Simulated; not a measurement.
# Ni2F4, PBE +U: a self-consistent calculation at fixed positions

Program: an electronic-structure code (development build), plane waves with its own PAW datasets. The cell is a known structure type with other elements put in, at an estimated volume. It was generated, and needn't be a real material.

## Input

Lengths are in Å, energies in eV and positions fractional. Keys for the starting density, mixing and convergence are left out.

```yaml
crystal:
  lattice:
    - [4.71734719, 0.0, 0.0]
    - [0.0, 4.71734719, 0.0]
    - [0.0, 0.0, 3.10095608]
  atoms:
    - { symbol: Ni, position: [0.0, 0.0, 0.0], spin: 2.0 }
    - { symbol: Ni, position: [0.5, 0.5, 0.5], spin: -2.0 }
    - { symbol: F, position: [0.304, 0.304, 0.0] }
    - { symbol: F, position: [0.696, 0.696, 0.0] }
    - { symbol: F, position: [0.804, 0.196, 0.5] }
    - { symbol: F, position: [0.196, 0.804, 0.5] }
kpoints:
  mp_grid: { grid: [4, 4, 6], shift: [0.5, 0.5, 0.0] }
magnetization:
  spin_polarized: true
scf:
  occupations: { method: fermi_dirac }
hamiltonian:
  pseudopotentials: { kind: paw }
  xc: pbe
  hubbard:
    projectors: all-electron-ortho-atomic
    sites: [{ species: Ni, l: d, u_eff: 6.97 }]
basis:
  ecutwfc: 420
```

## Result

- Free energy: -14910.4574 eV per cell, -2485.0762 eV per atom (its zero depends on the PAW datasets)
- Energy extrapolated to zero smearing: -14910.4574 eV per cell
- Valence electrons: 64
- k-points at the start of the run: 24
- Spin: collinear
- Total spin moment of the cell: about 0.0 μB

Electrons near each atom are the smooth valence density's integral over a sphere (radii in Å: Ni 1.38, F 0.96). The spheres may overlap, only waves up to 11 Å⁻¹ are summed, and the values aren't ionic charges. The spin moments are the program's own, from other spheres that don't overlap.

| Atom | Electrons | Spin moment, μB |
|---|---|---|
| Ni 1 | 17.48 | 1.77 |
| Ni 2 | 17.48 | -1.77 |
| F 3 | 6.75 | -0.02 |
| F 4 | 6.75 | -0.02 |
| F 5 | 6.75 | 0.02 |
| F 6 | 6.75 | 0.02 |

Long-wave Fourier components of the smooth valence density, as its integral over the cell times exp(-iG·r), in electrons:

| h k l | d, Å | Re | Im |
|---|---|---|---|
| 1 1 0 | 3.336 | 30.4 | 0.00 |
| 1 -1 0 | 3.336 | 30.4 | 0.00 |
| 0 1 1 | 2.591 | 18.2 | 0.00 |
| 0 1 -1 | 2.591 | 18.2 | 0.00 |
| 1 0 1 | 2.591 | 18.2 | 0.00 |
| 1 0 -1 | 2.591 | 18.2 | 0.00 |
| 0 2 0 | 2.359 | 9.08 | 0.00 |
| 2 0 0 | 2.359 | 9.08 | 0.00 |
| 1 1 1 | 2.271 | -16.1 | 0.00 |
| 1 1 -1 | 2.271 | -16.1 | 0.00 |
| 1 -1 1 | 2.271 | 16.1 | 0.00 |
| 1 -1 -1 | 2.271 | 16.1 | 0.00 |
| 1 2 0 | 2.110 | 10.0 | 0.00 |
| 1 -2 0 | 2.110 | -10.0 | 0.00 |

This state isn't known to be the ground state.
